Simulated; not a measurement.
# Rb2NaCrF6, r2SCAN: a self-consistent calculation at fixed positions

Program: an electronic-structure code (development build), plane waves with its own PAW datasets. The cell is a slab in vacuum. It was generated, and needn't be a real material.

## Input

Lengths are in Å, energies in eV and positions fractional. Keys for the starting density, mixing and convergence are left out.

```yaml
crystal:
  lattice:
    - [5.875109, 0.0, 0.0]
    - [0.343084, -8.230735, 0.0]
    - [0.0, 0.0, 13.243679]
  atoms:
    - { symbol: Rb, position: [0.368663, 0.356111, 0.042107] }
    - { symbol: Rb, position: [0.428368, 0.890086, 0.06284] }
    - { symbol: Na, position: [0.863799, 0.603293, 0.06175] }
    - { symbol: Cr, position: [0.882874, 0.119648, 0.044828] }
    - { symbol: F, position: [0.612436, 0.621208, 0.170621] }
    - { symbol: F, position: [0.104456, 0.111032, 0.14616] }
    - { symbol: F, position: [0.670448, 0.112866, 0.144723] }
    - { symbol: F, position: [0.174814, 0.588413, 0.170139] }
    - { symbol: F, position: [0.882068, 0.330139, 0.061429] }
    - { symbol: F, position: [0.905934, 0.880764, 0.046804] }
kpoints:
  mp_grid: { grid: [3, 3, 1], shift: [0.0, 0.5, 0.0] }
magnetization:
  spin_polarized: false
scf:
  occupations: { method: fermi_dirac, width: 0.0642 }
  lower_state_search: "off"
hamiltonian:
  pseudopotentials: { kind: paw }
  xc: r2scan
basis:
  ecutwfc: 500
```

## Result

- Free energy: -16287.8956 eV per cell, -1628.7896 eV per atom (its zero depends on the PAW datasets)
- Energy extrapolated to zero smearing: -16287.8303 eV per cell
- Valence electrons: 83
- k-points at the start of the run: 5
- Spin: not polarised

Electrons near each atom are the smooth valence density's integral over a sphere (radii in Å: Rb 1.40, Na 1.40, Cr 1.40, F 0.96). The spheres may overlap, only waves up to 11 Å⁻¹ are summed, and the values aren't ionic charges.

| Atom | Electrons |
|---|---|
| Rb 1 | 7.45 |
| Rb 2 | 7.47 |
| Na 3 | 8.45 |
| Cr 4 | 14.33 |
| F 5 | 6.64 |
| F 6 | 6.69 |
| F 7 | 6.72 |
| F 8 | 6.61 |
| F 9 | 6.77 |
| F 10 | 6.71 |

Long-wave Fourier components of the smooth valence density, as the integral over the cell of the density times exp(-iG·r), in electrons:

| h k l | d, Å | Re | Im |
|---|---|---|---|
| 0 0 1 | 13.244 | 65.0 | -41.1 |
| 0 1 0 | 8.231 | 5.10 | -6.47 |
| 0 1 1 | 6.991 | 5.97 | -7.04 |
| 0 1 -1 | 6.991 | 7.10 | -7.49 |
| 0 0 2 | 6.622 | 27.1 | -54.6 |
| 1 0 0 | 5.870 | 13.8 | 14.4 |
| 1 0 1 | 5.367 | 18.0 | 9.54 |
| 1 0 -1 | 5.367 | 8.62 | 17.8 |
| 0 1 2 | 5.159 | 4.48 | -10.5 |
| 0 1 -2 | 5.159 | 11.2 | -4.57 |
| 1 1 0 | 4.876 | 7.36 | -1.17 |
| 1 -1 0 | 4.688 | 2.27 | 12.1 |
| 1 1 1 | 4.576 | 3.95 | -3.81 |
| 1 1 -1 | 4.576 | 7.49 | 2.65 |

This state isn't known to be the ground state. Spin polarisation was switched off, and a magnetic state may lie much lower.
